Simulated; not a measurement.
# Rb2Br6W, LDA with spin-orbit coupling: a self-consistent calculation at fixed positions

Program: an electronic-structure code (development build), plane waves with its own PAW datasets. The cell is strained, with displaced atoms. It was generated, and needn't be a real material.

## Input

Lengths are in Å, energies in eV and positions fractional. Keys for the starting density, mixing and convergence are left out.

```yaml
crystal:
  lattice:
    - [0.013333, 5.512859, 5.530452]
    - [5.402189, 0.217182, 5.326603]
    - [5.428798, 5.335619, 0.190573]
  atoms:
    - { symbol: Rb, position: [0.241097, 0.237682, 0.259791] }
    - { symbol: Rb, position: [0.755759, 0.745432, 0.749068] }
    - { symbol: Br, position: [0.75123, 0.253493, 0.227609] }
    - { symbol: Br, position: [0.241598, 0.769839, 0.235251] }
    - { symbol: Br, position: [0.254922, 0.7581, 0.758971] }
    - { symbol: Br, position: [0.749078, 0.243786, 0.772066] }
    - { symbol: Br, position: [0.242575, 0.243938, 0.750278] }
    - { symbol: Br, position: [0.759897, 0.76271, 0.240859] }
    - { symbol: W, position: [0.005008, 0.000937, 0.005142] }
kpoints:
  mp_grid: { grid: [3, 3, 3], shift: [0.5, 0.5, 0.0] }
magnetization:
  noncollinear: true
  spin_orbit: true
scf:
  occupations: { method: fermi_dirac, width: 0.0206 }
hamiltonian:
  pseudopotentials: { kind: paw_fr }
  xc: lda
basis:
  ecutwfc: 420
```

## Result

- Free energy: -32669.9560 eV per cell, -3629.9951 eV per atom (its zero depends on the PAW datasets)
- Energy extrapolated to zero smearing: -32669.9451 eV per cell
- Valence electrons: 74
- k-points at the start of the run: 14
- Spin: spinor wavefunctions, with every site's spin moment under 0.01 μB

Electrons near each atom are the smooth valence density's integral over a sphere (radii in Å: Rb 1.40, Br 1.40, W 1.40). The spheres may overlap, only waves up to 11 Å⁻¹ are summed, and the values aren't ionic charges.

| Atom | Electrons |
|---|---|
| Rb 1 | 7.41 |
| Rb 2 | 7.41 |
| Br 3 | 6.06 |
| Br 4 | 6.10 |
| Br 5 | 6.04 |
| Br 6 | 6.06 |
| Br 7 | 6.07 |
| Br 8 | 6.06 |
| W 9 | 12.20 |

Long-wave Fourier components of the smooth valence density, as its integral over the cell times exp(-iG·r), in electrons:

| h k l | d, Å | Re | Im |
|---|---|---|---|
| 1 1 1 | 6.342 | 14.3 | -0.82 |
| 1 0 0 | 6.321 | 13.2 | -0.33 |
| 0 0 1 | 6.043 | 13.8 | -0.28 |
| 0 1 0 | 6.003 | 13.6 | -0.13 |
| 0 1 1 | 5.409 | 8.35 | -1.46 |
| 1 1 0 | 5.322 | 8.36 | -1.69 |
| 1 0 1 | 5.305 | 8.29 | -0.08 |
| 2 1 1 | 3.904 | 11.6 | -0.59 |
| 1 1 2 | 3.802 | 11.8 | -0.39 |
| 1 0 -1 | 3.799 | 11.5 | 1.61 |
| 1 2 1 | 3.788 | 11.5 | 0.20 |
| 1 -1 0 | 3.773 | 11.5 | -1.31 |
| 0 1 -1 | 3.625 | 11.2 | 0.99 |
| 2 1 0 | 3.281 | 5.25 | -0.57 |

A later search on this cell and these settings reached a lower state, so the state above isn't the ground state.
